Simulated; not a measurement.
# Cd4Mg4, r2SCAN: a self-consistent calculation at fixed positions

Program: an electronic-structure code (development build), plane waves with its own PAW datasets. The cell is strained, with displaced atoms. It was generated, and needn't be a real material.

## Input

Lengths are in Å, energies in eV and positions fractional. Keys for the starting density, mixing and convergence are left out.

```yaml
crystal:
  lattice:
    - [5.095393, 3.294171, 0.008008]
    - [-5.095134, 3.293771, -0.003431]
    - [0.00603, 0.003742, 5.384067]
  atoms:
    - { symbol: Cd, position: [0.6262, 0.367244, 0.199607] }
    - { symbol: Cd, position: [0.122949, 0.866496, 0.186525] }
    - { symbol: Cd, position: [0.870888, 0.110947, 0.830539] }
    - { symbol: Cd, position: [0.372193, 0.623829, 0.835965] }
    - { symbol: Mg, position: [0.341266, 0.109387, 0.681235] }
    - { symbol: Mg, position: [0.860258, 0.638922, 0.695952] }
    - { symbol: Mg, position: [0.116029, 0.376414, 0.32156] }
    - { symbol: Mg, position: [0.614848, 0.86271, 0.302601] }
kpoints:
  mp_grid: { grid: [3, 3, 4], shift: [0.0, 0.0, 0.0] }
magnetization:
  spin_polarized: false
scf:
  occupations: { method: gaussian, width: 0.0134 }
  lower_state_search: "off"
hamiltonian:
  pseudopotentials: { kind: paw }
  xc: r2scan
basis:
  ecutwfc: 500
```

## Result

- Free energy: -40778.6667 eV per cell, -5097.3333 eV per atom (its zero depends on the PAW datasets)
- Energy extrapolated to zero smearing: -40778.6662 eV per cell
- Valence electrons: 120
- k-points at the start of the run: 19
- Spin: not polarised

Electrons near each atom are the smooth valence density's integral over a sphere (radii in Å: Cd 1.40, Mg 1.40). The spheres may overlap, only waves up to 11 Å⁻¹ are summed, and the values aren't ionic charges.

| Atom | Electrons |
|---|---|
| Cd 1 | 18.73 |
| Cd 2 | 18.75 |
| Cd 3 | 18.74 |
| Cd 4 | 18.75 |
| Mg 5 | 8.80 |
| Mg 6 | 8.81 |
| Mg 7 | 8.80 |
| Mg 8 | 8.81 |

Long-wave Fourier components of the smooth valence density, as the integral over the cell of the density times exp(-iG·r), in electrons:

| h k l | d, Å | Re | Im |
|---|---|---|---|
| 1 0 0 | 5.533 | 0.95 | -0.31 |
| 0 1 0 | 5.532 | 1.48 | 2.77 |
| 0 0 1 | 5.384 | 16.5 | -2.40 |
| 1 -1 0 | 5.095 | 1.31 | 0.18 |
| 1 0 1 | 3.863 | 0.79 | 1.67 |
| 0 1 -1 | 3.858 | 2.17 | -0.03 |
| 0 1 1 | 3.858 | -0.60 | 4.48 |
| 1 0 -1 | 3.854 | -0.71 | -1.10 |
| 1 -1 1 | 3.705 | -27.3 | 9.02 |
| 1 -1 -1 | 3.697 | 25.7 | -0.10 |
| 1 1 0 | 3.294 | 28.2 | -0.14 |
| 2 -1 0 | 3.019 | 0.39 | 0.24 |
| 1 -2 0 | 3.019 | 1.42 | -1.02 |
| 1 1 1 | 2.812 | 32.4 | 1.07 |

This state isn't known to be the ground state.
